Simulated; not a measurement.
# Pd6, PBE: a self-consistent calculation at fixed positions

Program: an electronic-structure code (development build), plane waves with its own PAW datasets. The cell is a slab in vacuum. It was generated, and needn't be a real material.

## Input

Lengths are in Å, energies in eV and positions fractional. Keys for the starting density, mixing and convergence are left out.

```yaml
crystal:
  lattice:
    - [2.723179, 0.0, 0.0]
    - [1.330205, -2.411426, 0.0]
    - [0.0, 0.0, 28.537105]
  atoms:
    - { symbol: Pd, position: [0.222907, 0.154324, 0.034802] }
    - { symbol: Pd, position: [0.584309, 0.414032, 0.110239] }
    - { symbol: Pd, position: [0.828987, 0.858242, 0.190159] }
    - { symbol: Pd, position: [0.280667, 0.158921, 0.266751] }
    - { symbol: Pd, position: [0.774222, 0.555285, 0.332337] }
    - { symbol: Pd, position: [0.033854, 0.777757, 0.41936] }
kpoints:
  mp_grid: { grid: [7, 7, 1], shift: [0.5, 0.5, 0.0] }
magnetization:
  spin_polarized: false
scf:
  occupations: { method: fermi_dirac }
  lower_state_search: "off"
hamiltonian:
  pseudopotentials: { kind: paw }
  xc: pbe
basis:
  ecutwfc: 420
```

## Result

- Free energy: -41834.8148 eV per cell, -6972.4691 eV per atom (its zero depends on the PAW datasets)
- Energy extrapolated to zero smearing: -41834.6430 eV per cell
- Valence electrons: 108
- k-points at the start of the run: 25
- Spin: not polarised

Electrons near each atom are the smooth valence density's integral over a sphere (radii in Å: Pd 1.40). The spheres may overlap, only waves up to 11 Å⁻¹ are summed, and the values aren't ionic charges.

| Atom | Electrons |
|---|---|
| Pd 1 | 17.27 |
| Pd 2 | 17.39 |
| Pd 3 | 17.40 |
| Pd 4 | 17.75 |
| Pd 5 | 17.63 |
| Pd 6 | 17.16 |

Long-wave Fourier components of the smooth valence density, as its integral over the cell times exp(-iG·r), in electrons:

| h k l | d, Å | Re | Im |
|---|---|---|---|
| 0 0 1 | 28.537 | 11.4 | -74.0 |
| 0 0 2 | 14.269 | -10.6 | -3.03 |
| 0 0 3 | 9.512 | 11.4 | -18.6 |
| 0 0 4 | 7.134 | -3.82 | -8.62 |
| 0 0 5 | 5.707 | 4.03 | -13.5 |
| 0 0 6 | 4.756 | -6.65 | -2.47 |
| 0 0 7 | 4.077 | 11.4 | -8.87 |
| 0 0 8 | 3.567 | -12.1 | -11.5 |
| 0 0 9 | 3.171 | 8.49 | 6.83 |
| 0 0 10 | 2.854 | 4.98 | -20.1 |
| 0 0 11 | 2.594 | -0.83 | -3.16 |
| 0 1 0 | 2.411 | 1.05 | -0.73 |
| 0 1 1 | 2.403 | 5.01 | -17.1 |
| 0 1 -1 | 2.403 | 2.12 | -17.8 |

This state isn't known to be the ground state.
